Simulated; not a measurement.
# Pd4In2, a composed functional: a self-consistent calculation at fixed positions

Program: an electronic-structure code (development build), plane waves with its own PAW datasets. The cell is a known structure type with other elements put in, at an estimated volume. It was generated, and needn't be a real material.

## Input

Lengths are in Å, energies in eV and positions fractional. Keys for the starting density, mixing and convergence are left out.

```yaml
crystal:
  lattice:
    - [4.442022, 0.0, 0.0]
    - [-2.221011, 3.846906, 0.0]
    - [0.0, 0.0, 5.377294]
  atoms:
    - { symbol: Pd, position: [0.3333, 0.6667, 0.75] }
    - { symbol: Pd, position: [0.6666, 0.3333, 0.25] }
    - { symbol: Pd, position: [0.0, 0.0, 0.0] }
    - { symbol: Pd, position: [0.0, 0.0, 0.5] }
    - { symbol: In, position: [0.3333, 0.6667, 0.25] }
    - { symbol: In, position: [0.6666, 0.3333, 0.75] }
kpoints:
  mp_grid: { grid: [5, 5, 4], shift: [0.0, 0.0, 0.0] }
magnetization:
  spin_polarized: false
scf:
  occupations: { method: fermi_dirac }
  lower_state_search: "off"
hamiltonian:
  pseudopotentials: { kind: paw }
  xc: { exchange: { pbe: 0.3, slater: 0.7 }, correlation: lda }
basis:
  ecutwfc: 420
```

## Result

- Free energy: -38628.8298 eV per cell, -6438.1383 eV per atom (its zero depends on the PAW datasets)
- Energy extrapolated to zero smearing: -38628.7867 eV per cell
- Valence electrons: 98
- k-points at the start of the run: 27
- Spin: not polarised

Electrons near each atom are the smooth valence density's integral over a sphere (radii in Å: Pd 1.40, In 1.40). The spheres may overlap, only waves up to 11 Å⁻¹ are summed, and the values aren't ionic charges.

| Atom | Electrons |
|---|---|
| Pd 1 | 17.58 |
| Pd 2 | 17.58 |
| Pd 3 | 17.42 |
| Pd 4 | 17.42 |
| In 5 | 11.82 |
| In 6 | 11.82 |

Long-wave Fourier components of the smooth valence density, as the integral over the cell of the density times exp(-iG·r), in electrons:

| h k l | d, Å | Re | Im |
|---|---|---|---|
| 0 1 0 | 3.847 | 4.64 | 0.00 |
| 1 0 0 | 3.847 | 4.62 | -0.01 |
| 1 -1 0 | 3.847 | 4.62 | -0.01 |
| 0 1 1 | 3.129 | -7.32 | 0.00 |
| 0 1 -1 | 3.129 | 7.32 | 0.00 |
| 1 0 1 | 3.129 | 7.32 | 0.00 |
| 1 0 -1 | 3.129 | -7.32 | 0.00 |
| 1 -1 1 | 3.129 | -7.32 | 0.00 |
| 1 -1 -1 | 3.129 | 7.32 | 0.00 |
| 0 0 2 | 2.689 | -13.7 | 0.00 |
| 1 1 0 | 2.221 | 45.1 | 0.01 |
| 1 -2 0 | 2.221 | 45.1 | 0.01 |
| 2 -1 0 | 2.221 | 45.1 | 0.02 |
| 0 1 2 | 2.204 | 30.8 | 0.00 |

This state isn't known to be the ground state.
